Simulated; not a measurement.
# NaSrCl4, a composed functional: a self-consistent calculation at fixed positions

Program: an electronic-structure code (development build), plane waves with its own PAW datasets. The cell is a crystal's, with a point defect. It was generated, and needn't be a real material.

## Input

Lengths are in Å, energies in eV and positions fractional. Keys for the starting density, mixing and convergence are left out.

```yaml
crystal:
  lattice:
    - [-3.499205, -0.007246, 3.39453]
    - [3.569177, -0.019414, 3.464502]
    - [-0.012168, 6.921999, -0.026659]
  atoms:
    - { symbol: Na, position: [0.001101, 0.987676, 0.001234] }
    - { symbol: Sr, position: [0.520135, 0.520457, 0.492124] }
    - { symbol: Cl, position: [0.001154, 0.49084, 0.260278] }
    - { symbol: Cl, position: [0.504977, 0.003976, 0.7387] }
    - { symbol: Cl, position: [0.004731, 0.511075, 0.748987] }
    - { symbol: Cl, position: [0.501649, 0.994856, 0.247326] }
kpoints:
  mp_grid: { grid: [4, 4, 3], shift: [0.5, 0.5, 0.0] }
magnetization:
  spin_polarized: false
scf:
  occupations: { method: fermi_dirac }
  lower_state_search: "off"
hamiltonian:
  pseudopotentials: { kind: paw }
  xc: { exchange: { pbe: 0.63, slater: 0.37 }, correlation: vwn5 }
basis:
  ecutwfc: 420
```

## Result

- Free energy: -9343.9201 eV per cell, -1557.3200 eV per atom (its zero depends on the PAW datasets)
- Energy extrapolated to zero smearing: -9343.8255 eV per cell
- Valence electrons: 47
- k-points at the start of the run: 24
- Spin: not polarised

Electrons near each atom are the smooth valence density's integral over a sphere (radii in Å: Na 1.40, Sr 1.40, Cl 1.28). The spheres may overlap, only waves up to 11 Å⁻¹ are summed, and the values aren't ionic charges.

| Atom | Electrons |
|---|---|
| Na 1 | 8.15 |
| Sr 2 | 8.00 |
| Cl 3 | 6.17 |
| Cl 4 | 6.14 |
| Cl 5 | 6.15 |
| Cl 6 | 6.16 |

Long-wave Fourier components of the smooth valence density, as its integral over the cell times exp(-iG·r), in electrons:

| h k l | d, Å | Re | Im |
|---|---|---|---|
| 0 0 1 | 6.922 | -0.73 | -0.48 |
| 0 1 0 | 4.972 | 0.73 | 1.62 |
| 1 0 0 | 4.873 | 0.79 | 0.86 |
| 0 1 -1 | 4.053 | 13.8 | -0.42 |
| 0 1 1 | 4.023 | 13.1 | 0.03 |
| 1 0 -1 | 3.990 | 13.2 | -1.09 |
| 1 0 1 | 3.979 | 13.2 | -0.56 |
| 1 -1 0 | 3.534 | -4.71 | -0.27 |
| 0 0 2 | 3.461 | -4.44 | 0.18 |
| 1 1 0 | 3.429 | -4.58 | -0.53 |
| 1 -1 1 | 3.151 | 2.87 | -0.89 |
| 1 -1 -1 | 3.143 | 1.82 | -0.32 |
| 1 1 -1 | 3.082 | 3.45 | 1.95 |
| 1 1 1 | 3.063 | 1.68 | 1.44 |

This state isn't known to be the ground state.
